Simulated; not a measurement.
# NbIr, PBE with spin-orbit coupling: a self-consistent calculation at fixed positions

Program: an electronic-structure code (development build), plane waves with its own PAW datasets. The cell is a known structure type with other elements put in, at an estimated volume. It was generated, and needn't be a real material.

## Input

Lengths are in Å, energies in eV and positions fractional. Keys for the starting density, mixing and convergence are left out.

```yaml
crystal:
  lattice:
    - [2.99867, 0.0, 0.0]
    - [0.0, 2.99867, 0.0]
    - [0.0, 0.0, 3.378501]
  atoms:
    - { symbol: Nb, position: [0.0, 0.0, 0.0], spin: 1, spin_axis: [0.0, 0.0, 1.0] }
    - { symbol: Ir, position: [0.5, 0.5, 0.5], spin: 1, spin_axis: [0.0, 0.0, 1.0] }
kpoints:
  mp_grid: { grid: [6, 6, 5], shift: [0.5, 0.5, 0.5] }
magnetization:
  noncollinear: true
  spin_orbit: true
scf:
  occupations: { method: fermi_dirac }
hamiltonian:
  pseudopotentials: { kind: paw_fr }
  xc: pbe
basis:
  ecutwfc: 420
```

## Result

- Free energy: -16520.9948 eV per cell, -8260.4974 eV per atom (its zero depends on the PAW datasets)
- Energy extrapolated to zero smearing: -16520.9498 eV per cell
- Valence electrons: 30
- k-points at the start of the run: 18
- Spin: spinor wavefunctions, with every site's spin moment under 0.01 μB

Electrons near each atom are the smooth valence density's integral over a sphere (radii in Å: Nb 1.40, Ir 1.40). The spheres may overlap, only waves up to 11 Å⁻¹ are summed, and the values aren't ionic charges.

| Atom | Electrons |
|---|---|
| Nb 1 | 11.67 |
| Ir 2 | 16.27 |

Long-wave Fourier components of the smooth valence density, as its integral over the cell times exp(-iG·r), in electrons:

| h k l | d, Å | Re | Im |
|---|---|---|---|
| 0 0 1 | 3.378 | -3.34 | 0.00 |
| 0 1 0 | 2.999 | -3.18 | 0.00 |
| 1 0 0 | 2.999 | -3.18 | 0.00 |
| 0 1 1 | 2.243 | 11.4 | 0.00 |
| 0 1 -1 | 2.243 | 11.4 | 0.00 |
| 1 0 1 | 2.243 | 11.4 | 0.00 |
| 1 0 -1 | 2.243 | 11.4 | 0.00 |
| 1 1 0 | 2.120 | 10.4 | 0.00 |
| 1 -1 0 | 2.120 | 10.4 | 0.00 |
| 1 1 1 | 1.796 | -1.58 | 0.00 |
| 1 1 -1 | 1.796 | -1.58 | 0.00 |
| 1 -1 1 | 1.796 | -1.58 | 0.00 |
| 1 -1 -1 | 1.796 | -1.58 | 0.00 |
| 0 0 2 | 1.689 | 6.43 | 0.00 |

This state isn't known to be the ground state.
